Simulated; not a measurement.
# K2Bi4Mg, r2SCAN: a self-consistent calculation at fixed positions

Program: an electronic-structure code (development build), plane waves with its own PAW datasets. The cell is a known structure type with other elements put in, then strained and with its atoms displaced. It was generated, and needn't be a real material.

## Input

Lengths are in Å, energies in eV and positions fractional. Keys for the starting density, mixing and convergence are left out.

```yaml
crystal:
  lattice:
    - [-0.010304, 5.418244, -0.008607]
    - [5.330359, -0.010304, -0.04661]
    - [2.739588, 2.718662, -9.154873]
  atoms:
    - { symbol: K, position: [0.368943, 0.347419, 0.296312] }
    - { symbol: K, position: [0.655753, 0.640749, 0.707483] }
    - { symbol: Bi, position: [0.492626, 0.997236, 0.004616] }
    - { symbol: Bi, position: [0.002088, 0.504642, 0.998673] }
    - { symbol: Mg, position: [0.000708, 0.989523, 0.997023] }
    - { symbol: Bi, position: [0.135939, 0.143006, 0.724196] }
    - { symbol: Bi, position: [0.856316, 0.88079, 0.279622] }
kpoints:
  mp_grid: { grid: [4, 4, 2], shift: [0.0, 0.5, 0.0] }
magnetization:
  spin_polarized: false
scf:
  occupations: { method: fermi_dirac }
  lower_state_search: "off"
hamiltonian:
  pseudopotentials: { kind: paw }
  xc: r2scan
basis:
  ecutwfc: 500
```

## Result

- Free energy: -54654.7285 eV per cell, -7807.8184 eV per atom (its zero depends on the PAW datasets)
- Energy extrapolated to zero smearing: -54654.6434 eV per cell
- Valence electrons: 88
- k-points at the start of the run: 16
- Spin: not polarised

Electrons near each atom are the smooth valence density's integral over a sphere (radii in Å: K 1.40, Bi 1.40, Mg 1.40). The spheres may overlap, only waves up to 11 Å⁻¹ are summed, and the values aren't ionic charges.

| Atom | Electrons |
|---|---|
| K 1 | 7.82 |
| K 2 | 7.81 |
| Bi 3 | 12.85 |
| Bi 4 | 12.85 |
| Mg 5 | 9.56 |
| Bi 6 | 12.90 |
| Bi 7 | 12.87 |

Long-wave Fourier components of the smooth valence density, as its integral over the cell times exp(-iG·r), in electrons:

| h k l | d, Å | Re | Im |
|---|---|---|---|
| 0 0 1 | 9.126 | 27.8 | 0.00 |
| 1 0 1 | 5.199 | 15.8 | 0.79 |
| 1 0 0 | 5.190 | 15.0 | 0.30 |
| 0 1 1 | 5.140 | 14.4 | -0.60 |
| 0 1 0 | 5.092 | 16.1 | -0.41 |
| 0 0 2 | 4.563 | -1.81 | 0.63 |
| 1 0 2 | 4.053 | 1.85 | -0.78 |
| 0 1 2 | 4.044 | 1.30 | 2.52 |
| 1 0 -1 | 4.040 | 1.60 | -2.58 |
| 0 1 -1 | 3.975 | 2.25 | 2.88 |
| 1 -1 0 | 3.807 | 19.7 | -0.42 |
| 1 1 1 | 3.792 | 19.8 | -1.23 |
| 1 -1 -1 | 3.526 | -17.8 | -1.48 |
| 1 1 2 | 3.520 | -18.2 | 1.47 |

This state isn't known to be the ground state.
